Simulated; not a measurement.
# OH2, r2SCAN: a self-consistent calculation at fixed positions

Program: an electronic-structure code (development build), plane waves with its own PAW datasets. The system is an isolated atom, molecule or cluster in a periodic box.

## Input

Lengths are in Å, energies in eV and positions fractional. Keys for the starting density, mixing and convergence are left out.

```yaml
crystal:
  lattice:
    - [9.670455, 0.0, 0.0]
    - [0.0, 9.689606, 0.0]
    - [0.0, 0.0, 9.17199]
  atoms:
    - { symbol: O, position: [0.540406707, 0.542854793, 0.478917594] }
    - { symbol: H, position: [0.448426832, 0.55245944, 0.472797249] }
    - { symbol: H, position: [0.551573168, 0.44754056, 0.527202751] }
kpoints:
  mp_grid: { grid: [1, 1, 1], shift: [0.0, 0.0, 0.0] }
magnetization:
  spin_polarized: false
scf:
  occupations: { method: fixed }
  lower_state_search: "off"
hamiltonian:
  pseudopotentials: { kind: paw }
  xc: r2scan
basis:
  ecutwfc: 500
```

## Result

- Free energy: -600.1369 eV per cell, -200.0456 eV per atom (its zero depends on the PAW datasets)
- Valence electrons: 8
- k-points at the start of the run: 1
- Spin: not polarised

Electrons near each atom are the smooth valence density's integral over a sphere (radii in Å: O 0.95, H 0.66). The spheres may overlap, only waves up to 11 Å⁻¹ are summed, and the values aren't ionic charges.

| Atom | Electrons |
|---|---|
| O 1 | 5.99 |
| H 2 | 1.26 |
| H 3 | 0.90 |

Long-wave Fourier components of the smooth valence density, as its integral over the cell times exp(-iG·r), in electrons:

| h k l | d, Å | Re | Im |
|---|---|---|---|
| 0 1 0 | 9.690 | -7.41 | 1.70 |
| 1 0 0 | 9.671 | -7.44 | 1.61 |
| 0 0 1 | 9.172 | -7.57 | -0.84 |
| 1 1 0 | 6.845 | 6.59 | -3.08 |
| 1 -1 0 | 6.845 | 7.21 | 0.09 |
| 0 1 1 | 6.661 | 7.27 | -0.83 |
| 0 1 -1 | 6.661 | 6.77 | -2.39 |
| 1 0 1 | 6.655 | 7.20 | -0.75 |
| 1 0 -1 | 6.655 | 6.90 | -2.31 |
| 1 1 1 | 5.486 | -6.63 | 2.24 |
| 1 1 -1 | 5.486 | -5.88 | 3.60 |
| 1 -1 1 | 5.486 | -6.74 | -0.87 |
| 1 -1 -1 | 5.486 | -6.93 | 0.69 |
| 0 2 0 | 4.845 | 5.88 | -2.93 |

This state isn't known to be the ground state.
